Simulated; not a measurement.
# As8Pr4Ag4, PBE: a self-consistent calculation at fixed positions

Program: an electronic-structure code (development build), plane waves with its own PAW datasets. The cell is strained, with displaced atoms. It was generated, and needn't be a real material.

## Input

Lengths are in Å, energies in eV and positions fractional. Keys for the starting density, mixing and convergence are left out.

```yaml
crystal:
  lattice:
    - [20.350204, 0.22132, -0.766308]
    - [0.042184, 4.028264, 0.041241]
    - [-0.148298, 0.041872, 4.071653]
  atoms:
    - { symbol: As, position: [0.002022, 0.257816, 0.211778] }
    - { symbol: As, position: [0.496734, 0.757841, 0.717874] }
    - { symbol: As, position: [0.502877, 0.230637, 0.280903] }
    - { symbol: As, position: [0.003553, 0.74868, 0.806014] }
    - { symbol: Pr, position: [0.122589, 0.252094, 0.73656] }
    - { symbol: Pr, position: [0.382348, 0.743905, 0.208024] }
    - { symbol: Pr, position: [0.621251, 0.278574, 0.7792] }
    - { symbol: Pr, position: [0.882619, 0.739605, 0.283032] }
    - { symbol: Ag, position: [0.248944, 0.264181, 0.217482] }
    - { symbol: Ag, position: [0.252448, 0.726365, 0.6985] }
    - { symbol: Ag, position: [0.750489, 0.271598, 0.266786] }
    - { symbol: Ag, position: [0.746788, 0.747929, 0.804795] }
    - { symbol: As, position: [0.339532, 0.261215, 0.70949] }
    - { symbol: As, position: [0.156843, 0.756834, 0.212101] }
    - { symbol: As, position: [0.844037, 0.257216, 0.768097] }
    - { symbol: As, position: [0.65724, 0.777944, 0.248546] }
kpoints:
  mp_grid: { grid: [1, 5, 5], shift: [0.0, 0.0, 0.0] }
magnetization:
  spin_polarized: false
scf:
  occupations: { method: fermi_dirac }
  lower_state_search: "off"
hamiltonian:
  pseudopotentials: { kind: paw }
  xc: pbe
basis:
  ecutwfc: 420
```

## Result

- Free energy: -96959.1631 eV per cell, -6059.9477 eV per atom (its zero depends on the PAW datasets)
- Energy extrapolated to zero smearing: -96958.3170 eV per cell
- Valence electrons: 248
- k-points at the start of the run: 13
- Spin: not polarised

Electrons near each atom are the smooth valence density's integral over a sphere (radii in Å: As 1.40, Pr 1.40, Ag 1.40). The spheres may overlap, only waves up to 11 Å⁻¹ are summed, and the values aren't ionic charges.

| Atom | Electrons |
|---|---|
| As 1 | 13.99 |
| As 2 | 13.97 |
| As 3 | 13.96 |
| As 4 | 13.99 |
| Pr 5 | 10.49 |
| Pr 6 | 10.47 |
| Pr 7 | 10.49 |
| Pr 8 | 10.46 |
| Ag 9 | 18.22 |
| Ag 10 | 18.24 |
| Ag 11 | 18.19 |
| Ag 12 | 18.19 |
| As 13 | 14.23 |
| As 14 | 14.20 |
| As 15 | 14.16 |
| As 16 | 14.21 |

Long-wave Fourier components of the smooth valence density, as its integral over the cell times exp(-iG·r), in electrons:

| h k l | d, Å | Re | Im |
|---|---|---|---|
| 1 0 0 | 20.305 | -0.16 | -0.86 |
| 2 0 0 | 10.152 | -35.2 | -1.51 |
| 3 0 0 | 6.768 | 1.37 | -0.27 |
| 4 0 0 | 5.076 | 43.9 | 0.45 |
| 0 0 1 | 4.062 | 6.52 | -1.49 |
| 5 0 0 | 4.061 | -3.52 | -2.31 |
| 1 0 -1 | 4.042 | 9.80 | 5.93 |
| 0 1 0 | 4.027 | -5.57 | 0.05 |
| 1 1 0 | 3.967 | -2.41 | 0.91 |
| 1 -1 0 | 3.933 | -2.74 | 2.80 |
| 1 0 1 | 3.928 | 12.2 | 4.97 |
| 2 0 -1 | 3.872 | 13.2 | -4.86 |
| 2 1 0 | 3.772 | 18.4 | -1.69 |
| 2 -1 0 | 3.715 | -5.99 | -4.16 |

This state isn't known to be the ground state.
